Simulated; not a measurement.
# Tl2Zr2, PBE with spin-orbit coupling: a self-consistent calculation at fixed positions

Program: an electronic-structure code (development build), plane waves with its own PAW datasets. The cell is a known structure type with other elements put in, at an estimated volume. It was generated, and needn't be a real material.

## Input

Lengths are in Å, energies in eV and positions fractional. Keys for the starting density, mixing and convergence are left out.

```yaml
crystal:
  lattice:
    - [3.727989, 0.0, 0.0]
    - [0.0, 3.727989, 0.0]
    - [0.0, 0.0, 7.098014]
  atoms:
    - { symbol: Tl, position: [0.0, 0.5, 0.105] }
    - { symbol: Tl, position: [0.5, 0.0, 0.895] }
    - { symbol: Zr, position: [0.0, 0.5, 0.645] }
    - { symbol: Zr, position: [0.5, 0.0, 0.355] }
kpoints:
  mp_grid: { grid: [5, 5, 3], shift: [0.5, 0.5, 0.0] }
magnetization:
  noncollinear: true
  spin_orbit: true
scf:
  occupations: { method: methfessel_paxton, width: 0.1271 }
hamiltonian:
  pseudopotentials: { kind: paw_fr }
  xc: pbe
basis:
  ecutwfc: 420
```

## Result

- Free energy: -31328.3177 eV per cell, -7832.0794 eV per atom (its zero depends on the PAW datasets)
- Energy extrapolated to zero smearing: -31328.3163 eV per cell
- Valence electrons: 50
- k-points at the start of the run: 12
- Spin: spinor wavefunctions, with every site's spin moment under 0.01 μB

Electrons near each atom are the smooth valence density's integral over a sphere (radii in Å: Tl 1.40, Zr 1.40). The spheres may overlap, only waves up to 11 Å⁻¹ are summed, and the values aren't ionic charges.

| Atom | Electrons |
|---|---|
| Tl 1 | 11.46 |
| Tl 2 | 11.46 |
| Zr 3 | 9.84 |
| Zr 4 | 9.84 |

Long-wave Fourier components of the smooth valence density, as its integral over the cell times exp(-iG·r), in electrons:

| h k l | d, Å | Re | Im |
|---|---|---|---|
| 0 0 1 | 7.098 | 5.36 | 0.00 |
| 0 0 2 | 3.549 | 0.75 | 0.00 |
| 0 1 1 | 3.300 | 0.00 | -0.91 |
| 0 1 -1 | 3.300 | 0.00 | 0.91 |
| 1 0 1 | 3.300 | 0.00 | 0.91 |
| 1 0 -1 | 3.300 | 0.00 | -0.91 |
| 1 1 0 | 2.636 | -21.7 | 0.00 |
| 1 -1 0 | 2.636 | -21.7 | 0.00 |
| 0 1 2 | 2.571 | 0.00 | 20.3 |
| 0 1 -2 | 2.571 | 0.00 | -20.3 |
| 1 0 2 | 2.571 | 0.00 | -20.3 |
| 1 0 -2 | 2.571 | 0.00 | 20.3 |
| 1 1 1 | 2.471 | -3.06 | 0.00 |
| 1 1 -1 | 2.471 | -3.06 | 0.00 |

This state isn't known to be the ground state.
